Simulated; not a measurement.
# Sr2H2I2, r2SCAN: a self-consistent calculation at fixed positions

Program: an electronic-structure code (development build), plane waves with its own PAW datasets. The cell matches entry 9009184 of the Crystallography Open Database, at 0.996 times its volume per atom.

## Input

Lengths are in Å, energies in eV and positions fractional. Keys for the starting density, mixing and convergence are left out.

```yaml
crystal:
  lattice:
    - [4.364565, 0.0, 0.0]
    - [0.0, 4.364565, 0.0]
    - [0.0, 0.0, 8.437561]
  atoms:
    - { symbol: Sr, position: [0.0, 0.5, 0.2] }
    - { symbol: Sr, position: [0.5, 0.0, 0.8] }
    - { symbol: H, position: [0.0, 0.0, 0.0] }
    - { symbol: H, position: [0.5, 0.5, 0.0] }
    - { symbol: I, position: [0.0, 0.5, 0.7] }
    - { symbol: I, position: [0.5, 0.0, 0.3] }
kpoints:
  mp_grid: { grid: [4, 4, 2], shift: [0.5, 0.5, 0.0] }
magnetization:
  spin_polarized: false
scf:
  occupations: { method: fermi_dirac }
  lower_state_search: "off"
hamiltonian:
  pseudopotentials: { kind: paw }
  xc: r2scan
basis:
  ecutwfc: 500
```

## Result

- Free energy: -22205.2496 eV per cell, -3700.8749 eV per atom (its zero depends on the PAW datasets)
- Energy extrapolated to zero smearing: -22205.2496 eV per cell
- Valence electrons: 56
- k-points at the start of the run: 6
- Spin: not polarised

Electrons near each atom are the smooth valence density's integral over a sphere (radii in Å: Sr 1.40, H 0.66, I 1.40). The spheres may overlap, only waves up to 11 Å⁻¹ are summed, and the values aren't ionic charges.

| Atom | Electrons |
|---|---|
| Sr 1 | 7.98 |
| Sr 2 | 7.98 |
| H 3 | 0.62 |
| H 4 | 0.62 |
| I 5 | 15.21 |
| I 6 | 15.21 |

Long-wave Fourier components of the smooth valence density, as its integral over the cell times exp(-iG·r), in electrons:

| h k l | d, Å | Re | Im |
|---|---|---|---|
| 0 0 1 | 8.438 | -2.21 | 0.00 |
| 0 0 2 | 4.219 | -28.9 | 0.00 |
| 0 1 1 | 3.877 | 0.00 | -12.1 |
| 0 1 -1 | 3.877 | 0.00 | 12.1 |
| 1 0 1 | 3.877 | 0.00 | 12.1 |
| 1 0 -1 | 3.877 | 0.00 | -12.1 |
| 1 1 0 | 3.086 | -28.6 | 0.00 |
| 1 -1 0 | 3.086 | -28.6 | 0.00 |
| 0 1 2 | 3.033 | 0.00 | 17.6 |
| 0 1 -2 | 3.033 | 0.00 | -17.6 |
| 1 0 2 | 3.033 | 0.00 | -17.6 |
| 1 0 -2 | 3.033 | 0.00 | 17.6 |
| 1 1 1 | 2.898 | 4.93 | 0.00 |
| 1 1 -1 | 2.898 | 4.93 | 0.00 |

This state isn't known to be the ground state.
